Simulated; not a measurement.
# Br, r2SCAN: a self-consistent calculation at fixed positions

Program: an electronic-structure code (development build), plane waves with its own PAW datasets. The system is an isolated atom, molecule or cluster in a periodic box.

## Input

Lengths are in Å, energies in eV and positions fractional. Keys for the starting density, mixing and convergence are left out.

```yaml
crystal:
  lattice:
    - [8.879046, 0.0, 0.0]
    - [0.0, 11.22737, 0.0]
    - [0.0, 0.0, 8.625966]
  atoms:
    - { symbol: Br, position: [0.889771, 0.438784, 0.39701] }
kpoints:
  mp_grid: { grid: [1, 1, 1], shift: [0.0, 0.0, 0.0] }
magnetization:
  spin_polarized: false
scf:
  occupations: { method: fermi_dirac }
  lower_state_search: "off"
hamiltonian:
  pseudopotentials: { kind: paw }
  xc: r2scan
basis:
  ecutwfc: 500
```

## Result

- Free energy: -2791.2788 eV per cell, -2791.2788 eV per atom (its zero depends on the PAW datasets)
- Energy extrapolated to zero smearing: -2791.1437 eV per cell
- Valence electrons: 7
- k-points at the start of the run: 1
- Spin: not polarised

Electrons near each atom are the smooth valence density's integral over a sphere (radii in Å: Br 1.40). The spheres may overlap, only waves up to 11 Å⁻¹ are summed, and the values aren't ionic charges.

| Atom | Electrons |
|---|---|
| Br 1 | 5.72 |

Long-wave Fourier components of the smooth valence density, as its integral over the cell times exp(-iG·r), in electrons:

| h k l | d, Å | Re | Im |
|---|---|---|---|
| 0 1 0 | 11.227 | -6.07 | -2.46 |
| 1 0 0 | 8.879 | 4.84 | 4.02 |
| 0 0 1 | 8.626 | -4.98 | -3.77 |
| 1 1 0 | 6.964 | -2.79 | -5.18 |
| 1 -1 0 | 6.964 | -5.61 | -1.78 |
| 0 1 1 | 6.840 | 3.00 | 5.02 |
| 0 1 -1 | 6.840 | 5.65 | -1.52 |
| 1 0 1 | 6.187 | -1.29 | -5.47 |
| 1 0 -1 | 6.187 | -5.61 | -0.26 |
| 0 2 0 | 5.614 | 3.85 | 3.73 |
| 1 1 1 | 5.419 | -0.81 | 5.20 |
| 1 1 -1 | 5.419 | 4.78 | 2.19 |
| 1 -1 1 | 5.419 | 3.04 | 4.29 |
| 1 -1 -1 | 5.419 | 4.96 | -1.75 |

This state isn't known to be the ground state.
